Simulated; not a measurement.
# Ta2S6Ag2, r2SCAN: a self-consistent calculation at fixed positions

Program: an electronic-structure code (development build), plane waves with its own PAW datasets. The cell is a known structure type with other elements put in, at an estimated volume, with no exact symmetry. It was generated, and needn't be a real material.

## Input

Lengths are in Å, energies in eV and positions fractional. Keys for the starting density, mixing and convergence are left out.

```yaml
crystal:
  lattice:
    - [6.66606752, -0.00095934, -0.008589]
    - [-3.33386442, 5.70343872, -0.01398053]
    - [-0.00654915, -3.81942074, 5.59183381]
  atoms:
    - { symbol: Ta, position: [0.006459, 0.00274, 0.00323] }
    - { symbol: Ta, position: [0.493332, 0.000132, 0.500287] }
    - { symbol: S, position: [0.798234, 0.494037, 0.743294] }
    - { symbol: S, position: [0.22221, 0.027422, 0.718306] }
    - { symbol: S, position: [0.718235, 0.965413, 0.766039] }
    - { symbol: S, position: [0.727416, 0.926137, 0.244598] }
    - { symbol: S, position: [0.208019, 0.512575, 0.272566] }
    - { symbol: S, position: [0.33034, 0.073476, 0.274513] }
    - { symbol: Ag, position: [0.252834, 0.505082, 0.762665] }
    - { symbol: Ag, position: [0.763125, 0.480601, 0.226752] }
kpoints:
  mp_grid: { grid: [4, 4, 3], shift: [0.0, 0.5, 0.5] }
magnetization:
  spin_polarized: false
scf:
  occupations: { method: cold, width: 0.0135 }
  lower_state_search: "off"
hamiltonian:
  pseudopotentials: { kind: paw }
  xc: r2scan
basis:
  ecutwfc: 500
```

## Result

- Free energy: -40535.9477 eV per cell, -4053.5948 eV per atom (its zero depends on the PAW datasets)
- Energy extrapolated to zero smearing: -40535.9477 eV per cell
- Valence electrons: 100
- k-points at the start of the run: 24
- Spin: not polarised

Electrons near each atom are the smooth valence density's integral over a sphere (radii in Å: Ta 1.40, S 1.32, Ag 1.40). The spheres may overlap, only waves up to 11 Å⁻¹ are summed, and the values aren't ionic charges.

| Atom | Electrons |
|---|---|
| Ta 1 | 11.16 |
| Ta 2 | 11.51 |
| S 3 | 5.48 |
| S 4 | 5.47 |
| S 5 | 5.44 |
| S 6 | 5.42 |
| S 7 | 5.51 |
| S 8 | 5.52 |
| Ag 9 | 17.72 |
| Ag 10 | 17.74 |

Long-wave Fourier components of the smooth valence density, as its integral over the cell times exp(-iG·r), in electrons:

| h k l | d, Å | Re | Im |
|---|---|---|---|
| 0 0 1 | 5.580 | 1.81 | -0.08 |
| 1 -1 0 | 5.441 | -3.79 | -0.28 |
| 1 0 0 | 5.433 | 0.60 | -0.38 |
| 0 1 -1 | 5.409 | -1.69 | -0.07 |
| 1 0 -1 | 4.754 | -4.84 | 2.51 |
| 1 -1 1 | 4.745 | -5.14 | 3.98 |
| 0 1 0 | 4.699 | -5.22 | -1.20 |
| 0 1 -2 | 3.384 | 36.3 | -0.33 |
| 1 -1 -1 | 3.383 | 35.4 | -2.20 |
| 1 0 1 | 3.376 | 35.9 | 3.21 |
| 2 -1 0 | 3.333 | 34.5 | -3.68 |
| 1 -2 1 | 3.303 | 33.8 | -2.37 |
| 1 1 -1 | 3.302 | 34.5 | -2.78 |
| 1 0 -2 | 2.901 | -6.33 | 0.40 |

This state isn't known to be the ground state.
